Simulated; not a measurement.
# Cs3NaNi4Cl12, r2SCAN: a self-consistent calculation at fixed positions

Program: an electronic-structure code (development build), plane waves with its own PAW datasets. The cell is a crystal's, with a point defect. It was generated, and needn't be a real material.

## Input

Lengths are in Å, energies in eV and positions fractional. Keys for the starting density, mixing and convergence are left out.

```yaml
crystal:
  lattice:
    - [3.363927, 5.758312, -0.001938]
    - [-3.476235, 5.821296, 5.615736]
    - [3.723458, -5.967744, 5.917463]
  atoms:
    - { symbol: Cs, position: [0.288614, 0.5415, 0.181717] }
    - { symbol: Na, position: [0.281923, 0.102388, 0.712551] }
    - { symbol: Cs, position: [0.653785, 0.956927, 0.298334] }
    - { symbol: Cs, position: [0.627794, 0.499898, 0.807275] }
    - { symbol: Ni, position: [0.03731, 0.053554, 0.999584] }
    - { symbol: Ni, position: [0.009221, 0.522766, 0.498365] }
    - { symbol: Ni, position: [0.947024, 0.276957, 0.258468] }
    - { symbol: Ni, position: [0.033649, 0.726211, 0.753084] }
    - { symbol: Cl, position: [0.166093, 0.195839, 0.031996] }
    - { symbol: Cl, position: [0.151671, 0.683479, 0.550588] }
    - { symbol: Cl, position: [0.835822, 0.547182, 0.228981] }
    - { symbol: Cl, position: [0.885138, 0.041785, 0.735877] }
    - { symbol: Cl, position: [0.715768, 0.211268, 0.053083] }
    - { symbol: Cl, position: [0.745643, 0.692706, 0.538181] }
    - { symbol: Cl, position: [0.879655, 0.287318, 0.431833] }
    - { symbol: Cl, position: [0.829179, 0.809073, 0.947638] }
    - { symbol: Cl, position: [0.101898, 0.973716, 0.265627] }
    - { symbol: Cl, position: [0.154992, 0.509739, 0.777775] }
    - { symbol: Cl, position: [0.272756, 0.314125, 0.450566] }
    - { symbol: Cl, position: [0.317043, 0.808732, 0.951291] }
kpoints:
  mp_grid: { grid: [3, 3, 2], shift: [0.0, 0.0, 0.5] }
magnetization:
  spin_polarized: false
scf:
  occupations: { method: methfessel_paxton, width: 0.1799 }
  lower_state_search: "off"
hamiltonian:
  pseudopotentials: { kind: paw }
  xc: r2scan
basis:
  ecutwfc: 500
```

## Result

- Free energy: -54944.5387 eV per cell, -2747.2269 eV per atom (its zero depends on the PAW datasets)
- Energy extrapolated to zero smearing: -54944.5293 eV per cell
- Valence electrons: 192
- k-points at the start of the run: 9
- Spin: not polarised

Electrons near each atom are the smooth valence density's integral over a sphere (radii in Å: Cs 1.40, Na 1.40, Ni 1.38, Cl 1.28). The spheres may overlap, only waves up to 11 Å⁻¹ are summed, and the values aren't ionic charges.

| Atom | Electrons |
|---|---|
| Cs 1 | 6.69 |
| Na 2 | 8.07 |
| Cs 3 | 6.70 |
| Cs 4 | 6.71 |
| Ni 5 | 18.68 |
| Ni 6 | 18.96 |
| Ni 7 | 18.65 |
| Ni 8 | 18.54 |
| Cl 9 | 7.19 |
| Cl 10 | 6.69 |
| Cl 11 | 6.36 |
| Cl 12 | 6.27 |
| Cl 13 | 6.40 |
| Cl 14 | 6.57 |
| Cl 15 | 6.87 |
| Cl 16 | 6.24 |
| Cl 17 | 6.27 |
| Cl 18 | 6.87 |
| Cl 19 | 6.38 |
| Cl 20 | 6.31 |

Long-wave Fourier components of the smooth valence density, as its integral over the cell times exp(-iG·r), in electrons:

| h k l | d, Å | Re | Im |
|---|---|---|---|
| 0 0 1 | 8.576 | 2.24 | 0.39 |
| 0 1 0 | 8.162 | -7.57 | -3.07 |
| 0 1 -1 | 6.076 | 70.4 | -5.79 |
| 1 0 0 | 5.871 | 77.1 | -6.49 |
| 1 1 -1 | 5.822 | 70.1 | -11.8 |
| 1 0 -1 | 5.774 | -20.2 | -2.26 |
| 1 1 0 | 5.769 | -1.41 | -5.31 |
| 0 1 1 | 5.761 | 1.70 | -4.76 |
| 0 0 2 | 4.288 | -4.70 | 4.59 |
| 1 0 1 | 4.255 | 9.25 | -3.53 |
| 1 1 -2 | 4.220 | -11.8 | -4.71 |
| 1 1 1 | 4.160 | 6.27 | -13.0 |
| 1 -1 0 | 4.152 | -5.51 | 0.39 |
| 1 0 -2 | 4.146 | 7.46 | -5.43 |

This state isn't known to be the ground state.
